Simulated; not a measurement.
# HoPb, r2SCAN0: a self-consistent calculation at fixed positions

Program: an electronic-structure code (development build), plane waves with its own PAW datasets. The cell is a known structure type with other elements put in, at an estimated volume. It was generated, and needn't be a real material.

## Input

Lengths are in Å, energies in eV and positions fractional. Keys for the starting density, mixing and convergence are left out.

```yaml
crystal:
  lattice:
    - [0.0, 3.051991, 3.051991]
    - [3.051991, 0.0, 3.051991]
    - [3.051991, 3.051991, 0.0]
  atoms:
    - { symbol: Ho, position: [0.0, 0.0, 0.0] }
    - { symbol: Pb, position: [0.5, 0.5, 0.5] }
kpoints:
  mp_grid: { grid: [3, 3, 3], shift: [0, 0, 0] }
magnetization:
  spin_polarized: false
scf:
  occupations: { method: fermi_dirac, width: 0.0517 }
hamiltonian:
  pseudopotentials: { kind: paw }
  xc: r2scan0
basis:
  ecutwfc: 500
```

## Result

The hybrid ran on the mesh above. Its free energy and density were then corrected to a 5×5×5 mesh, by adding the change that an r2SCAN run showed between the two meshes.

- Free energy: -23241.6081 eV per cell, -11620.8041 eV per atom (its zero depends on the PAW datasets)
- Valence electrons: 35
- Spin: not polarised

Electrons near each atom are the smooth valence density's integral over a sphere (radii in Å: Ho 1.40, Pb 1.40). The spheres may overlap, only waves up to 11 Å⁻¹ are summed, and the values aren't ionic charges.

| Atom | Electrons |
|---|---|
| Ho 1 | 18.77 |
| Pb 2 | 12.33 |

Long-wave Fourier components of the smooth valence density, as its integral over the cell times exp(-iG·r), in electrons:

| h k l | d, Å | Re | Im |
|---|---|---|---|
| 0 0 1 | 3.524 | 6.00 | 0.00 |
| 0 1 0 | 3.524 | 6.00 | 0.00 |
| 1 0 0 | 3.524 | 6.00 | 0.00 |
| 1 1 1 | 3.524 | 6.00 | 0.00 |
| 0 1 1 | 3.052 | 21.2 | 0.00 |
| 1 0 1 | 3.052 | 21.2 | 0.00 |
| 1 1 0 | 3.052 | 21.1 | 0.00 |
| 0 1 -1 | 2.158 | 14.9 | 0.00 |
| 1 0 -1 | 2.158 | 14.9 | 0.00 |
| 1 1 2 | 2.158 | 15.0 | 0.00 |
| 1 -1 0 | 2.158 | 14.9 | 0.00 |
| 1 2 1 | 2.158 | 14.9 | 0.00 |
| 2 1 1 | 2.158 | 14.9 | 0.00 |
| 0 1 2 | 1.840 | 4.80 | 0.00 |

A later search on this cell and these settings reached a lower state, so the state above isn't the ground state.
